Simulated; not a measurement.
# O6TiSn, a composed functional: a self-consistent calculation at fixed positions

Program: an electronic-structure code (development build), plane waves with its own PAW datasets. The cell is a known structure type with other elements put in, at an estimated volume. It was generated, and needn't be a real material.

## Input

Lengths are in Å, energies in eV and positions fractional. Keys for the starting density, mixing and convergence are left out.

```yaml
crystal:
  lattice:
    - [5.08746151, 0.0, 0.0]
    - [-2.54373126, 4.4058772, 0.0]
    - [-2.54373126, 1.46862607, 4.52530201]
  atoms:
    - { symbol: O, position: [0.421, 0.981, 0.249] }
    - { symbol: O, position: [0.019, 0.191, 0.249] }
    - { symbol: O, position: [0.809, 0.579, 0.249] }
    - { symbol: O, position: [0.579, 0.019, 0.751] }
    - { symbol: O, position: [0.981, 0.809, 0.751] }
    - { symbol: O, position: [0.191, 0.421, 0.751] }
    - { symbol: Ti, position: [0.5, 0.5, 0.5] }
    - { symbol: Sn, position: [0.0, 0.0, 0.0] }
kpoints:
  mp_grid: { grid: [4, 4, 4], shift: [0.0, 0.0, 0.5] }
magnetization:
  spin_polarized: false
scf:
  occupations: { method: fermi_dirac }
  lower_state_search: "off"
hamiltonian:
  pseudopotentials: { kind: paw }
  xc: { exchange: slater, correlation: pbe }
basis:
  ecutwfc: 420
```

## Result

- Free energy: -11521.0164 eV per cell, -1440.1270 eV per atom (its zero depends on the PAW datasets)
- Energy extrapolated to zero smearing: -11520.8159 eV per cell
- Valence electrons: 62
- k-points at the start of the run: 12
- Spin: not polarised

Electrons near each atom are the smooth valence density's integral over a sphere (radii in Å: O 0.95, Ti 1.40, Sn 1.40). The spheres may overlap, only waves up to 11 Å⁻¹ are summed, and the values aren't ionic charges.

| Atom | Electrons |
|---|---|
| O 1 | 5.40 |
| O 2 | 5.40 |
| O 3 | 5.40 |
| O 4 | 5.40 |
| O 5 | 5.40 |
| O 6 | 5.40 |
| Ti 7 | 10.29 |
| Sn 8 | 13.63 |

Long-wave Fourier components of the smooth valence density, as its integral over the cell times exp(-iG·r), in electrons:

| h k l | d, Å | Re | Im |
|---|---|---|---|
| 0 0 1 | 4.525 | 1.66 | 0.00 |
| 1 0 0 | 4.191 | 6.29 | 0.00 |
| 1 -1 -1 | 4.191 | 6.29 | 0.00 |
| 0 1 0 | 4.191 | 6.29 | 0.00 |
| 0 1 1 | 3.696 | 14.1 | 0.00 |
| 1 0 -1 | 3.696 | 14.1 | 0.00 |
| 1 -1 0 | 3.696 | 14.1 | 0.00 |
| 1 0 1 | 2.689 | 16.5 | 0.00 |
| 0 1 -1 | 2.689 | 16.5 | 0.00 |
| 1 -1 -2 | 2.689 | 16.5 | 0.00 |
| 1 -2 -1 | 2.544 | 2.95 | 0.00 |
| 2 -1 -1 | 2.544 | 2.95 | 0.00 |
| 1 1 0 | 2.544 | 2.95 | 0.00 |
| 0 1 2 | 2.312 | -2.68 | 0.00 |

This state isn't known to be the ground state.
